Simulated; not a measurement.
# SbCa3Cl3, PBEsol: a self-consistent calculation at fixed positions

Program: an electronic-structure code (development build), plane waves with its own PAW datasets. The cell is a known structure type with other elements put in, then strained and with its atoms displaced. It was generated, and needn't be a real material.

## Input

Lengths are in Å, energies in eV and positions fractional. Keys for the starting density, mixing and convergence are left out.

```yaml
crystal:
  lattice:
    - [5.76578, -0.051994, -0.03436]
    - [-0.051994, 5.720954, 0.033555]
    - [-0.03436, 0.033555, 5.798584]
  atoms:
    - { symbol: Sb, position: [0.989668, 0.00459, 0.982423] }
    - { symbol: Ca, position: [0.481523, 0.000878, 0.998803] }
    - { symbol: Ca, position: [0.985352, 0.488533, 0.977427] }
    - { symbol: Ca, position: [0.010659, 0.986365, 0.498005] }
    - { symbol: Cl, position: [0.990173, 0.490998, 0.515247] }
    - { symbol: Cl, position: [0.482314, 0.96938, 0.476072] }
    - { symbol: Cl, position: [0.532307, 0.491321, 0.990119] }
kpoints:
  mp_grid: { grid: [3, 3, 3], shift: [0.5, 0.0, 0.0] }
magnetization:
  spin_polarized: false
scf:
  occupations: { method: fermi_dirac }
  lower_state_search: "off"
hamiltonian:
  pseudopotentials: { kind: paw }
  xc: pbesol
basis:
  ecutwfc: 420
```

## Result

- Free energy: -14984.4700 eV per cell, -2140.6386 eV per atom (its zero depends on the PAW datasets)
- Energy extrapolated to zero smearing: -14984.4700 eV per cell
- Valence electrons: 66
- k-points at the start of the run: 14
- Spin: not polarised

Electrons near each atom are the smooth valence density's integral over a sphere (radii in Å: Sb 1.40, Ca 1.40, Cl 1.28). The spheres may overlap, only waves up to 11 Å⁻¹ are summed, and the values aren't ionic charges.

| Atom | Electrons |
|---|---|
| Sb 1 | 13.51 |
| Ca 2 | 8.49 |
| Ca 3 | 8.55 |
| Ca 4 | 8.49 |
| Cl 5 | 6.22 |
| Cl 6 | 6.22 |
| Cl 7 | 6.23 |

Long-wave Fourier components of the smooth valence density, as its integral over the cell times exp(-iG·r), in electrons:

| h k l | d, Å | Re | Im |
|---|---|---|---|
| 0 0 1 | 5.798 | 15.1 | 2.60 |
| 1 0 0 | 5.765 | 15.3 | 1.01 |
| 0 1 0 | 5.720 | 15.0 | 0.15 |
| 1 0 -1 | 4.112 | -0.21 | -0.75 |
| 1 -1 0 | 4.097 | -0.73 | -1.93 |
| 0 1 1 | 4.096 | -0.02 | -3.67 |
| 1 0 1 | 4.064 | -0.89 | 5.27 |
| 0 1 -1 | 4.049 | -0.61 | -1.07 |
| 1 1 0 | 4.024 | -0.15 | -4.13 |
| 1 -1 -1 | 3.373 | 3.56 | -0.93 |
| 1 -1 1 | 3.320 | 3.46 | 0.17 |
| 1 1 -1 | 3.306 | 3.32 | -0.91 |
| 1 1 1 | 3.306 | 3.33 | 0.16 |
| 0 0 2 | 2.899 | 34.4 | 4.44 |

This state isn't known to be the ground state.
